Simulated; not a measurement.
# O2V2Cs2, PBE: a self-consistent calculation at fixed positions

Program: an electronic-structure code (development build), plane waves with its own PAW datasets. The cell is a known structure type with other elements put in, at an estimated volume. It was generated, and needn't be a real material.

## Input

Lengths are in Å, energies in eV and positions fractional. Keys for the starting density, mixing and convergence are left out.

```yaml
crystal:
  lattice:
    - [5.90289315, 0.0, 0.0]
    - [2.95144708, -5.12237906, 0.0]
    - [0.0, 0.0, -5.08935729]
  atoms:
    - { symbol: O, position: [0.8739, 0.2522, 0.75] }
    - { symbol: O, position: [0.1261, 0.7478, 0.25] }
    - { symbol: V, position: [0.0, 0.0, 0.0], spin: 2, spin_axis: [0.0, 0.0, -1.0] }
    - { symbol: V, position: [0.0, 0.0, 0.5], spin: -2, spin_axis: [0.0, 0.0, -1.0] }
    - { symbol: Cs, position: [0.3285, 0.343, 0.75] }
    - { symbol: Cs, position: [0.6715, 0.657, 0.25] }
kpoints:
  mp_grid: { grid: [4, 4, 4], shift: [0.0, 0.0, 0.0] }
magnetization:
  noncollinear: true
  spin_orbit: false
scf:
  occupations: { method: fermi_dirac }
hamiltonian:
  pseudopotentials: { kind: paw }
  xc: pbe
basis:
  ecutwfc: 420
```

## Result

- Free energy: -18301.1758 eV per cell, -3050.1960 eV per atom (its zero depends on the PAW datasets)
- Energy extrapolated to zero smearing: -18301.0924 eV per cell
- Valence electrons: 56
- k-points at the start of the run: 21
- Spin: spinor wavefunctions
- Total spin moment of the cell: about (0.0, 0.0, 0.0) μB

Electrons near each atom are the smooth valence density's integral over a sphere (radii in Å: O 0.95, V 1.40, Cs 1.40). The spheres may overlap, only waves up to 11 Å⁻¹ are summed, and the values aren't ionic charges. The spin moments are the program's own, under a smooth weight round each atom that overlaps its neighbours', so an atom can show some of a neighbour's spin and they needn't add up to the total.

| Atom | Electrons | Spin moment (x, y, z), μB |
|---|---|---|
| O 1 | 5.76 | 0.00, 0.00, 0.00 |
| O 2 | 5.76 | 0.00, 0.00, 0.00 |
| V 3 | 12.95 | 0.00, 0.00, -1.43 |
| V 4 | 12.95 | 0.00, 0.00, 1.43 |
| Cs 5 | 6.71 | 0.00, 0.00, 0.00 |
| Cs 6 | 6.71 | 0.00, 0.00, 0.00 |

Long-wave Fourier components of the smooth valence density, as its integral over the cell times exp(-iG·r), in electrons:

| h k l | d, Å | Re | Im |
|---|---|---|---|
| 0 1 0 | 5.122 | 15.1 | 0.00 |
| 1 0 0 | 5.115 | 24.0 | 0.00 |
| 1 1 0 | 5.115 | 24.0 | 0.00 |
| 0 1 1 | 3.610 | 16.6 | 0.00 |
| 0 1 -1 | 3.610 | -16.6 | 0.00 |
| 1 0 1 | 3.608 | 0.24 | 0.00 |
| 1 0 -1 | 3.608 | -0.24 | 0.00 |
| 1 1 1 | 3.608 | -0.24 | 0.00 |
| 1 1 -1 | 3.608 | 0.24 | 0.00 |
| 1 2 0 | 2.956 | 15.8 | 0.00 |
| 1 -1 0 | 2.956 | 15.8 | 0.00 |
| 2 1 0 | 2.951 | 31.1 | 0.00 |
| 0 2 0 | 2.561 | 5.27 | 0.00 |
| 2 0 0 | 2.557 | 12.4 | 0.00 |

This state isn't known to be the ground state.
